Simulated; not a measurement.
# Pb2AgBr2O2, a composed functional: a self-consistent calculation at fixed positions

Program: an electronic-structure code (development build), plane waves with its own PAW datasets. The cell is a crystal's, with a point defect. It was generated, and needn't be a real material.

## Input

Lengths are in Å, energies in eV and positions fractional. Keys for the starting density, mixing and convergence are left out.

```yaml
crystal:
  lattice:
    - [3.946341, -0.084377, 0.090038]
    - [-0.084377, 4.016136, 0.038513]
    - [0.250369, 0.107092, 11.059334]
  atoms:
    - { symbol: Pb, position: [0.228706, 0.262492, 0.880897] }
    - { symbol: Pb, position: [0.737285, 0.704544, 0.112174] }
    - { symbol: Ag, position: [0.24381, 0.254583, 0.351748] }
    - { symbol: Br, position: [0.25605, 0.251902, 0.60518] }
    - { symbol: Br, position: [0.6992, 0.72203, 0.418527] }
    - { symbol: O, position: [0.716896, 0.274449, 0.014835] }
    - { symbol: O, position: [0.248594, 0.767369, 0.989381] }
kpoints:
  mp_grid: { grid: [5, 5, 2], shift: [0.0, 0.0, 0.0] }
magnetization:
  spin_polarized: false
scf:
  occupations: { method: fermi_dirac }
  lower_state_search: "off"
hamiltonian:
  pseudopotentials: { kind: paw }
  xc: { exchange: r2scan, correlation: pbesol }
basis:
  ecutwfc: 500
```

## Result

- Free energy: -38220.5767 eV per cell, -5460.0824 eV per atom (its zero depends on the PAW datasets)
- Energy extrapolated to zero smearing: -38220.5100 eV per cell
- Valence electrons: 73
- k-points at the start of the run: 26
- Spin: not polarised

Electrons near each atom are the smooth valence density's integral over a sphere (radii in Å: Pb 1.40, Ag 1.40, Br 1.40, O 0.95). The spheres may overlap, only waves up to 11 Å⁻¹ are summed, and the values aren't ionic charges.

| Atom | Electrons |
|---|---|
| Pb 1 | 11.82 |
| Pb 2 | 12.00 |
| Ag 3 | 17.83 |
| Br 4 | 6.02 |
| Br 5 | 6.06 |
| O 6 | 5.68 |
| O 7 | 5.63 |

Long-wave Fourier components of the smooth valence density, as its integral over the cell times exp(-iG·r), in electrons:

| h k l | d, Å | Re | Im |
|---|---|---|---|
| 0 0 1 | 11.049 | 9.52 | -13.6 |
| 0 0 2 | 5.524 | 13.1 | 14.8 |
| 0 1 0 | 4.013 | -4.83 | -15.2 |
| 1 0 0 | 3.941 | -1.45 | -15.0 |
| 0 1 1 | 3.797 | 2.20 | 10.3 |
| 1 0 1 | 3.767 | 5.85 | 10.1 |
| 0 1 -1 | 3.747 | -5.62 | 6.47 |
| 0 0 3 | 3.683 | 14.7 | -6.11 |
| 1 0 -1 | 3.659 | -5.27 | 7.05 |
| 1 0 2 | 3.280 | 22.9 | 6.83 |
| 0 1 2 | 3.279 | 20.3 | 6.30 |
| 0 1 -2 | 3.215 | -21.6 | 4.39 |
| 1 0 -2 | 3.140 | -25.5 | 3.40 |
| 1 -1 0 | 2.874 | 22.9 | -0.87 |

This state isn't known to be the ground state.
